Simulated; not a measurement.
# Zr6Al2Fe, PBE: a self-consistent calculation at fixed positions

Program: an electronic-structure code (development build), plane waves with its own PAW datasets. The cell is strained, with displaced atoms. It was generated, and needn't be a real material.

## Input

Lengths are in Å, energies in eV and positions fractional. Keys for the starting density, mixing and convergence are left out.

```yaml
crystal:
  lattice:
    - [7.795034, 0.090375, 0.043022]
    - [-3.81925, 6.893647, -0.20291]
    - [0.018252, -0.088863, 3.361918]
  atoms:
    - { symbol: Zr, position: [0.240938, 0.992386, 0.506536] }
    - { symbol: Zr, position: [0.741088, 0.743207, 0.489992] }
    - { symbol: Zr, position: [0.992318, 0.256929, 0.519668] }
    - { symbol: Al, position: [0.33022, 0.663257, 0.516534] }
    - { symbol: Al, position: [0.668769, 0.336727, 0.509041] }
    - { symbol: Fe, position: [0.995717, 0.000721, 0.003758] }
    - { symbol: Zr, position: [0.599767, 0.000502, 0.996157] }
    - { symbol: Zr, position: [0.391122, 0.391149, 0.993056] }
    - { symbol: Zr, position: [0.992648, 0.59937, 0.978136] }
kpoints:
  mp_grid: { grid: [3, 3, 5], shift: [0.0, 0.0, 0.5] }
magnetization:
  spin_polarized: false
scf:
  occupations: { method: fermi_dirac }
  lower_state_search: "off"
hamiltonian:
  pseudopotentials: { kind: paw }
  xc: pbe
basis:
  ecutwfc: 420
```

## Result

- Free energy: -30661.2069 eV per cell, -3406.8008 eV per atom (its zero depends on the PAW datasets)
- Energy extrapolated to zero smearing: -30661.0445 eV per cell
- Valence electrons: 94
- k-points at the start of the run: 23
- Spin: not polarised

Electrons near each atom are the smooth valence density's integral over a sphere (radii in Å: Zr 1.40, Al 1.40, Fe 1.40). The spheres may overlap, only waves up to 11 Å⁻¹ are summed, and the values aren't ionic charges.

| Atom | Electrons |
|---|---|
| Zr 1 | 10.14 |
| Zr 2 | 10.10 |
| Zr 3 | 10.13 |
| Al 4 | 2.22 |
| Al 5 | 2.26 |
| Fe 6 | 16.00 |
| Zr 7 | 10.00 |
| Zr 8 | 10.00 |
| Zr 9 | 10.05 |

Long-wave Fourier components of the smooth valence density, as its integral over the cell times exp(-iG·r), in electrons:

| h k l | d, Å | Re | Im |
|---|---|---|---|
| 0 1 0 | 6.930 | 16.0 | -0.10 |
| 1 0 0 | 6.862 | 17.0 | 0.90 |
| 1 -1 0 | 6.726 | 16.0 | 0.17 |
| 1 1 0 | 4.016 | -2.60 | 0.48 |
| 1 -2 0 | 3.934 | -2.87 | 0.82 |
| 2 -1 0 | 3.897 | -3.20 | -1.69 |
| 0 2 0 | 3.465 | 15.2 | 0.72 |
| 2 0 0 | 3.431 | 14.9 | 0.60 |
| 2 -2 0 | 3.363 | 15.1 | -0.24 |
| 0 0 1 | 3.358 | 10.4 | 1.91 |
| 0 1 -1 | 3.087 | 2.52 | 0.13 |
| 1 -1 1 | 3.049 | 3.12 | -1.12 |
| 1 0 -1 | 3.035 | 2.04 | -0.92 |
| 1 0 1 | 2.998 | 3.36 | 0.96 |

This state isn't known to be the ground state.
